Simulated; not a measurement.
# C2, revPBE0: a self-consistent calculation at fixed positions

Program: an electronic-structure code (development build), plane waves with its own PAW datasets. The system is an isolated atom, molecule or cluster in a periodic box.

## Input

Lengths are in Å, energies in eV and positions fractional. Keys for the starting density, mixing and convergence are left out.

```yaml
crystal:
  lattice:
    - [9.828862, 0.0, 0.0]
    - [0.0, 10.266034, 0.0]
    - [0.0, 0.0, 10.412894]
  atoms:
    - { symbol: C, position: [0.483483864, 0.45305324, 0.5425444], spin: 2.0 }
    - { symbol: C, position: [0.516516136, 0.54694676, 0.4574556] }
kpoints:
  mp_grid: { grid: [1, 1, 1], shift: [0, 0, 0] }
magnetization:
  spin_polarized: true
scf:
  occupations: { method: fermi_dirac }
hamiltonian:
  pseudopotentials: { kind: paw }
  xc: revpbe0
basis:
  ecutwfc: 420
```

## Result

- Free energy: -494.6748 eV per cell, -247.3374 eV per atom (its zero depends on the PAW datasets)
- Energy extrapolated to zero smearing: -494.6748 eV per cell
- Valence electrons: 8
- k-points at the start of the run: 1
- Spin: collinear
- Total spin moment of the cell: about 2.0 μB

Electrons near each atom are the smooth valence density's integral over a sphere (radii in Å: C 1.06). The spheres may overlap, only waves up to 11 Å⁻¹ are summed, and the values aren't ionic charges. The spin moments are the program's own, from other spheres that don't overlap.

| Atom | Electrons | Spin moment, μB |
|---|---|---|
| C 1 | 3.64 | 0.34 |
| C 2 | 3.64 | 0.34 |

Long-wave Fourier components of the smooth valence density, as its integral over the cell times exp(-iG·r), in electrons:

| h k l | d, Å | Re | Im |
|---|---|---|---|
| 0 0 1 | 10.413 | -7.29 | 0.00 |
| 0 1 0 | 10.266 | -7.24 | 0.00 |
| 1 0 0 | 9.829 | -7.49 | 0.00 |
| 0 1 1 | 7.311 | 7.16 | 0.00 |
| 0 1 -1 | 7.311 | 6.05 | 0.00 |
| 1 0 1 | 7.148 | 6.99 | 0.00 |
| 1 0 -1 | 7.148 | 6.68 | 0.00 |
| 1 1 0 | 7.100 | 6.52 | 0.00 |
| 1 -1 0 | 7.100 | 7.05 | 0.00 |
| 1 1 1 | 5.866 | -6.61 | 0.00 |
| 1 1 -1 | 5.866 | -5.30 | 0.00 |
| 1 -1 1 | 5.866 | -6.06 | 0.00 |
| 1 -1 -1 | 5.866 | -6.83 | 0.00 |
| 0 0 2 | 5.206 | 5.52 | 0.00 |

This state isn't known to be the ground state.
